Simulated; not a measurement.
# AuGd2Si4Al6, PBE: a self-consistent calculation at fixed positions

Program: an electronic-structure code (development build), plane waves with its own PAW datasets. The cell is strained, with displaced atoms. It was generated, and needn't be a real material.

## Input

Lengths are in Å, energies in eV and positions fractional. Keys for the starting density, mixing and convergence are left out.

```yaml
crystal:
  lattice:
    - [4.290805, 0.012504, -0.015941]
    - [-2.134573, 3.680401, -0.020956]
    - [-2.206187, 1.087706, 17.390089]
  atoms:
    - { symbol: Au, position: [0.036507, 0.042837, 0.99169] }
    - { symbol: Gd, position: [0.483104, 0.609163, 0.295775] }
    - { symbol: Gd, position: [0.603167, 0.503143, 0.691813] }
    - { symbol: Si, position: [0.123894, 0.851633, 0.405719] }
    - { symbol: Si, position: [0.88699, 0.11701, 0.595412] }
    - { symbol: Si, position: [0.745033, 0.253862, 0.200533] }
    - { symbol: Si, position: [0.255387, 0.744247, 0.798408] }
    - { symbol: Al, position: [0.742046, 0.11301, 0.441324] }
    - { symbol: Al, position: [0.153388, 0.789908, 0.548958] }
    - { symbol: Al, position: [0.734519, 0.345317, 0.045264] }
    - { symbol: Al, position: [0.346821, 0.681134, 0.953688] }
    - { symbol: Al, position: [0.054409, 0.962497, 0.151079] }
    - { symbol: Al, position: [0.933754, 0.04727, 0.845016] }
kpoints:
  mp_grid: { grid: [5, 5, 1], shift: [0.0, 0.5, 0.0] }
magnetization:
  spin_polarized: false
scf:
  occupations: { method: fermi_dirac }
  lower_state_search: "off"
hamiltonian:
  pseudopotentials: { kind: paw }
  xc: pbe
basis:
  ecutwfc: 420
```

## Result

- Free energy: -37572.3381 eV per cell, -2890.1799 eV per atom (its zero depends on the PAW datasets)
- Energy extrapolated to zero smearing: -37571.4364 eV per cell
- Valence electrons: 89
- k-points at the start of the run: 13
- Spin: not polarised

Electrons near each atom are the smooth valence density's integral over a sphere (radii in Å: Au 1.40, Gd 1.40, Si 1.40, Al 1.40). The spheres may overlap, only waves up to 11 Å⁻¹ are summed, and the values aren't ionic charges.

| Atom | Electrons |
|---|---|
| Au 1 | 18.20 |
| Gd 2 | 15.85 |
| Gd 3 | 15.85 |
| Si 4 | 3.46 |
| Si 5 | 3.42 |
| Si 6 | 3.37 |
| Si 7 | 3.34 |
| Al 8 | 2.10 |
| Al 9 | 2.10 |
| Al 10 | 2.11 |
| Al 11 | 2.24 |
| Al 12 | 1.99 |
| Al 13 | 2.07 |

Long-wave Fourier components of the smooth valence density, as its integral over the cell times exp(-iG·r), in electrons:

| h k l | d, Å | Re | Im |
|---|---|---|---|
| 0 0 1 | 17.390 | 6.67 | 0.46 |
| 0 0 2 | 8.695 | -5.37 | -0.02 |
| 0 0 3 | 5.797 | 34.7 | 5.17 |
| 0 0 4 | 4.348 | 19.4 | 4.27 |
| 1 0 0 | 3.705 | -4.49 | 3.34 |
| 1 -1 -1 | 3.689 | -4.51 | -1.09 |
| 1 0 -1 | 3.688 | 23.4 | -8.61 |
| 0 1 0 | 3.681 | -4.37 | 5.00 |
| 1 -1 0 | 3.663 | 27.5 | 2.41 |
| 0 1 1 | 3.642 | 22.2 | -8.06 |
| 1 0 1 | 3.562 | 12.2 | -1.81 |
| 0 1 -1 | 3.562 | 12.2 | -4.62 |
| 1 -1 -2 | 3.557 | 8.29 | -0.45 |
| 1 0 -2 | 3.518 | 21.1 | -7.82 |

This state isn't known to be the ground state.
